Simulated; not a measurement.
# Ir7Yb6, a composed functional: a self-consistent calculation at fixed positions

Program: an electronic-structure code (development build), plane waves with its own PAW datasets. The system is an isolated atom, molecule or cluster in a periodic box.

## Input

Lengths are in Å, energies in eV and positions fractional. Keys for the starting density, mixing and convergence are left out.

```yaml
crystal:
  lattice:
    - [14.682446, 0.0, 0.0]
    - [0.0, 14.682446, 0.0]
    - [0.0, 0.0, 14.682446]
  atoms:
    - { symbol: Ir, position: [0.380247734, 0.5, 0.380247734] }
    - { symbol: Ir, position: [0.5, 0.619752266, 0.380247734] }
    - { symbol: Yb, position: [0.440123867, 0.320371601, 0.440123867] }
    - { symbol: Ir, position: [0.619752266, 0.5, 0.619752266] }
    - { symbol: Ir, position: [0.619752266, 0.380247734, 0.5] }
    - { symbol: Ir, position: [0.5, 0.380247734, 0.619752266] }
    - { symbol: Ir, position: [0.5, 0.5, 0.5] }
    - { symbol: Yb, position: [0.559876133, 0.440123867, 0.320371601] }
    - { symbol: Yb, position: [0.679628399, 0.559876133, 0.440123867] }
    - { symbol: Ir, position: [0.380247734, 0.619752266, 0.5] }
    - { symbol: Yb, position: [0.320371601, 0.440123867, 0.559876133] }
    - { symbol: Yb, position: [0.440123867, 0.559876133, 0.679628399] }
    - { symbol: Yb, position: [0.559876133, 0.679628399, 0.559876133] }
kpoints:
  mp_grid: { grid: [1, 1, 1], shift: [0.0, 0.0, 0.0] }
magnetization:
  spin_polarized: false
scf:
  occupations: { method: gaussian, width: 0.13 }
  lower_state_search: standard
hamiltonian:
  pseudopotentials: { kind: paw }
  xc: { exchange: r2scan, correlation: pbe }
basis:
  ecutwfc: 500
```

## Result

- Free energy: -166431.3077 eV per cell, -12802.4083 eV per atom (its zero depends on the PAW datasets)
- Energy extrapolated to zero smearing: -166431.1648 eV per cell
- Valence electrons: 263
- k-points at the start of the run: 1
- Spin: not polarised

Electrons near each atom are the smooth valence density's integral over a sphere (radii in Å: Ir 1.40, Yb 1.40). The spheres may overlap, only waves up to 11 Å⁻¹ are summed, and the values aren't ionic charges.

| Atom | Electrons |
|---|---|
| Ir 1 | 16.15 |
| Ir 2 | 16.15 |
| Yb 3 | 22.16 |
| Ir 4 | 16.15 |
| Ir 5 | 16.15 |
| Ir 6 | 16.15 |
| Ir 7 | 16.71 |
| Yb 8 | 22.16 |
| Yb 9 | 22.16 |
| Ir 10 | 16.15 |
| Yb 11 | 22.16 |
| Yb 12 | 22.16 |
| Yb 13 | 22.16 |

Long-wave Fourier components of the smooth valence density, as its integral over the cell times exp(-iG·r), in electrons:

| h k l | d, Å | Re | Im |
|---|---|---|---|
| 0 0 1 | 14.682 | -206 | 0.00 |
| 0 1 0 | 14.682 | -206 | 0.00 |
| 1 0 0 | 14.682 | -206 | 0.00 |
| 0 1 1 | 10.382 | 149 | 0.00 |
| 0 1 -1 | 10.382 | 167 | 0.00 |
| 1 0 1 | 10.382 | 167 | 0.00 |
| 1 0 -1 | 10.382 | 149 | 0.00 |
| 1 1 0 | 10.382 | 149 | 0.00 |
| 1 -1 0 | 10.382 | 167 | 0.00 |
| 1 1 1 | 8.477 | -107 | 0.00 |
| 1 1 -1 | 8.477 | -107 | 0.00 |
| 1 -1 1 | 8.477 | -147 | 0.00 |
| 1 -1 -1 | 8.477 | -107 | 0.00 |
| 0 0 2 | 7.341 | 87.1 | 0.00 |

This state isn't known to be the ground state.
